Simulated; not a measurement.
# Re4As4Te4, LDA: a self-consistent calculation at fixed positions

Program: an electronic-structure code (development build), plane waves with its own PAW datasets. The cell is a known structure type with other elements put in, at an estimated volume. It was generated, and needn't be a real material.

## Input

Lengths are in Å, energies in eV and positions fractional. Keys for the starting density, mixing and convergence are left out.

```yaml
crystal:
  lattice:
    - [7.030062, 0.0, 0.0]
    - [0.0, 3.774891, 0.0]
    - [0.0, 0.0, 9.218966]
  atoms:
    - { symbol: Re, position: [0.22995, 0.25, 0.34109] }
    - { symbol: Re, position: [0.27005, 0.75, 0.84109] }
    - { symbol: Re, position: [0.72995, 0.25, 0.15891] }
    - { symbol: Re, position: [0.77005, 0.75, 0.65891] }
    - { symbol: As, position: [0.09664, 0.25, 0.03949] }
    - { symbol: As, position: [0.40336, 0.75, 0.53949] }
    - { symbol: As, position: [0.59664, 0.25, 0.46051] }
    - { symbol: As, position: [0.90336, 0.75, 0.96051] }
    - { symbol: Te, position: [0.08512, 0.25, 0.64832] }
    - { symbol: Te, position: [0.41488, 0.75, 0.14832] }
    - { symbol: Te, position: [0.58512, 0.25, 0.85168] }
    - { symbol: Te, position: [0.91488, 0.75, 0.35168] }
kpoints:
  mp_grid: { grid: [3, 5, 2], shift: [0.5, 0.5, 0.5] }
magnetization:
  spin_polarized: false
scf:
  occupations: { method: fermi_dirac }
  lower_state_search: "off"
hamiltonian:
  pseudopotentials: { kind: paw }
  xc: lda
basis:
  ecutwfc: 420
```

## Result

- Free energy: -88823.9217 eV per cell, -7401.9935 eV per atom (its zero depends on the PAW datasets)
- Energy extrapolated to zero smearing: -88823.6812 eV per cell
- Valence electrons: 184
- k-points at the start of the run: 6
- Spin: not polarised

Electrons near each atom are the smooth valence density's integral over a sphere (radii in Å: Re 1.40, As 1.40, Te 1.40). The spheres may overlap, only waves up to 11 Å⁻¹ are summed, and the values aren't ionic charges.

| Atom | Electrons |
|---|---|
| Re 1 | 13.42 |
| Re 2 | 13.42 |
| Re 3 | 13.42 |
| Re 4 | 13.42 |
| As 5 | 14.18 |
| As 6 | 14.18 |
| As 7 | 14.18 |
| As 8 | 14.18 |
| Te 9 | 14.11 |
| Te 10 | 14.11 |
| Te 11 | 14.11 |
| Te 12 | 14.11 |

Long-wave Fourier components of the smooth valence density, as its integral over the cell times exp(-iG·r), in electrons:

| h k l | d, Å | Re | Im |
|---|---|---|---|
| 1 0 1 | 5.590 | 10.9 | 0.00 |
| 1 0 -1 | 5.590 | 10.9 | 0.00 |
| 0 0 2 | 4.609 | 10.2 | 0.00 |
| 1 0 2 | 3.855 | 2.65 | 0.00 |
| 1 0 -2 | 3.855 | -2.65 | 0.00 |
| 2 0 0 | 3.515 | -1.32 | 0.00 |
| 0 1 1 | 3.493 | -8.99 | 0.00 |
| 0 1 -1 | 3.493 | 8.99 | 0.00 |
| 2 0 1 | 3.284 | 11.0 | 0.00 |
| 2 0 -1 | 3.284 | -11.0 | 0.00 |
| 1 1 1 | 3.128 | 7.44 | 0.00 |
| 1 1 -1 | 3.128 | 7.44 | 0.00 |
| 1 -1 1 | 3.128 | -7.44 | 0.00 |
| 1 -1 -1 | 3.128 | -7.44 | 0.00 |

This state isn't known to be the ground state.
